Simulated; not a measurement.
# Ag4Ca4, a composed functional: a self-consistent calculation at fixed positions

Program: an electronic-structure code (development build), plane waves with its own PAW datasets. The cell is strained, with displaced atoms. It was generated, and needn't be a real material.

## Input

Lengths are in Å, energies in eV and positions fractional. Keys for the starting density, mixing and convergence are left out.

```yaml
crystal:
  lattice:
    - [4.116874, -0.072385, 4.791475]
    - [2.090844, -5.819111, 0.060918]
    - [4.034768, -0.002865, -4.719433]
  atoms:
    - { symbol: Ag, position: [0.206633, 0.144076, 0.236363] }
    - { symbol: Ag, position: [0.707763, 0.150241, 0.683215] }
    - { symbol: Ag, position: [0.020772, 0.847682, 0.540742] }
    - { symbol: Ag, position: [0.512588, 0.864179, 0.047171] }
    - { symbol: Ca, position: [0.128341, 0.678436, 0.060336] }
    - { symbol: Ca, position: [0.59747, 0.656482, 0.569777] }
    - { symbol: Ca, position: [0.156113, 0.336523, 0.692788] }
    - { symbol: Ca, position: [0.66639, 0.305998, 0.168414] }
kpoints:
  mp_grid: { grid: [3, 3, 3], shift: [0.0, 0.0, 0.0] }
magnetization:
  spin_polarized: false
scf:
  occupations: { method: tetrahedron }
  lower_state_search: "off"
hamiltonian:
  pseudopotentials: { kind: paw }
  xc: { exchange: r2scan, correlation: pbe }
basis:
  ecutwfc: 500
```

## Result

- Free energy: -37701.5056 eV per cell, -4712.6882 eV per atom (its zero depends on the PAW datasets)
- Valence electrons: 116
- k-points at the start of the run: 14
- Spin: not polarised

Electrons near each atom are the smooth valence density's integral over a sphere (radii in Å: Ag 1.40, Ca 1.40). The spheres may overlap, only waves up to 11 Å⁻¹ are summed, and the values aren't ionic charges.

| Atom | Electrons |
|---|---|
| Ag 1 | 18.04 |
| Ag 2 | 18.06 |
| Ag 3 | 18.08 |
| Ag 4 | 18.05 |
| Ca 5 | 8.35 |
| Ca 6 | 8.35 |
| Ca 7 | 8.35 |
| Ca 8 | 8.34 |

Long-wave Fourier components of the smooth valence density, as the integral over the cell of the density times exp(-iG·r), in electrons:

| h k l | d, Å | Re | Im |
|---|---|---|---|
| 1 0 0 | 5.992 | -0.58 | -1.78 |
| 0 0 1 | 5.926 | -4.33 | -1.10 |
| 0 1 0 | 5.799 | 26.1 | -0.94 |
| 1 1 0 | 4.913 | 2.35 | 0.61 |
| 0 1 1 | 4.817 | -1.79 | -1.46 |
| 1 0 -1 | 4.755 | -0.56 | -11.2 |
| 1 1 1 | 3.866 | -38.1 | -3.68 |
| 1 0 1 | 3.823 | -39.4 | -4.33 |
| 1 1 -1 | 3.703 | 5.18 | -23.2 |
| 0 1 -1 | 3.693 | -0.23 | 5.78 |
| 1 -1 0 | 3.682 | -3.58 | -0.39 |
| 1 -1 -1 | 3.651 | -7.09 | 22.7 |
| 2 1 0 | 3.031 | -2.54 | 41.4 |
| 2 0 0 | 2.996 | -0.19 | -38.8 |

This state isn't known to be the ground state.
